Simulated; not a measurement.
# PdSb2Cs2Br4, a composed functional: a self-consistent calculation at fixed positions

Program: an electronic-structure code (development build), plane waves with its own PAW datasets. The cell is a known structure type with other elements put in, then strained and with its atoms displaced. It was generated, and needn't be a real material.

## Input

Lengths are in Å, energies in eV and positions fractional. Keys for the starting density, mixing and convergence are left out.

```yaml
crystal:
  lattice:
    - [-4.236244, 4.193986, 4.489008]
    - [4.171046, -4.113952, 4.353298]
    - [4.182685, 4.060392, -4.414221]
  atoms:
    - { symbol: Pd, position: [0.011963, 0.02545, 0.997986] }
    - { symbol: Sb, position: [0.372463, 0.372442, 0.028812] }
    - { symbol: Sb, position: [0.660591, 0.666155, 0.013836] }
    - { symbol: Cs, position: [0.750582, 0.288966, 0.532482] }
    - { symbol: Cs, position: [0.233349, 0.720426, 0.507337] }
    - { symbol: Br, position: [0.261476, 0.206543, 0.417762] }
    - { symbol: Br, position: [0.222341, 0.834484, 0.029358] }
    - { symbol: Br, position: [0.824298, 0.822925, 0.631084] }
    - { symbol: Br, position: [0.781487, 0.221878, 0.965699] }
kpoints:
  mp_grid: { grid: [2, 2, 2], shift: [0, 0, 0] }
magnetization:
  spin_polarized: false
scf:
  occupations: { method: fermi_dirac }
hamiltonian:
  pseudopotentials: { kind: paw }
  xc: { exchange: pbe, correlation: pbe, exx: { coeff: 0.055 } }
basis:
  ecutwfc: 420
```

## Result

The hybrid ran on the mesh above. Its free energy and density were then corrected to a 3×3×3 mesh, by adding the change that a PBE run showed between the two meshes.

- Free energy: -42426.0327 eV per cell, -4714.0036 eV per atom (its zero depends on the PAW datasets)
- Valence electrons: 94
- k-points at the start of the run: 8
- Spin: not polarised

Electrons near each atom are the smooth valence density's integral over a sphere (radii in Å: Pd 1.40, Sb 1.40, Cs 1.40, Br 1.40). The spheres may overlap, only waves up to 11 Å⁻¹ are summed, and the values aren't ionic charges.

| Atom | Electrons |
|---|---|
| Pd 1 | 17.68 |
| Sb 2 | 12.98 |
| Sb 3 | 12.98 |
| Cs 4 | 6.71 |
| Cs 5 | 6.69 |
| Br 6 | 6.15 |
| Br 7 | 6.17 |
| Br 8 | 6.41 |
| Br 9 | 6.10 |

Long-wave Fourier components of the smooth valence density, as its integral over the cell times exp(-iG·r), in electrons:

| h k l | d, Å | Re | Im |
|---|---|---|---|
| 1 0 -1 | 6.116 | 10.8 | -2.51 |
| 1 0 0 | 6.088 | 5.09 | -0.14 |
| 0 1 0 | 6.028 | 5.46 | -1.67 |
| 0 1 -1 | 5.979 | 8.06 | -2.84 |
| 1 -1 0 | 5.908 | 30.0 | -2.77 |
| 0 0 1 | 5.834 | 30.5 | -0.07 |
| 1 1 -1 | 4.420 | 15.7 | -8.29 |
| 1 -1 -1 | 4.176 | 32.6 | 5.48 |
| 1 -1 1 | 4.126 | 29.8 | -0.60 |
| 2 0 -1 | 3.579 | 15.6 | -2.34 |
| 1 1 0 | 3.527 | 16.6 | -0.86 |
| 1 1 -2 | 3.519 | 15.0 | -2.80 |
| 0 2 -1 | 3.501 | 14.7 | -0.99 |
| 2 -1 -1 | 3.475 | -1.95 | -2.97 |

This state isn't known to be the ground state.
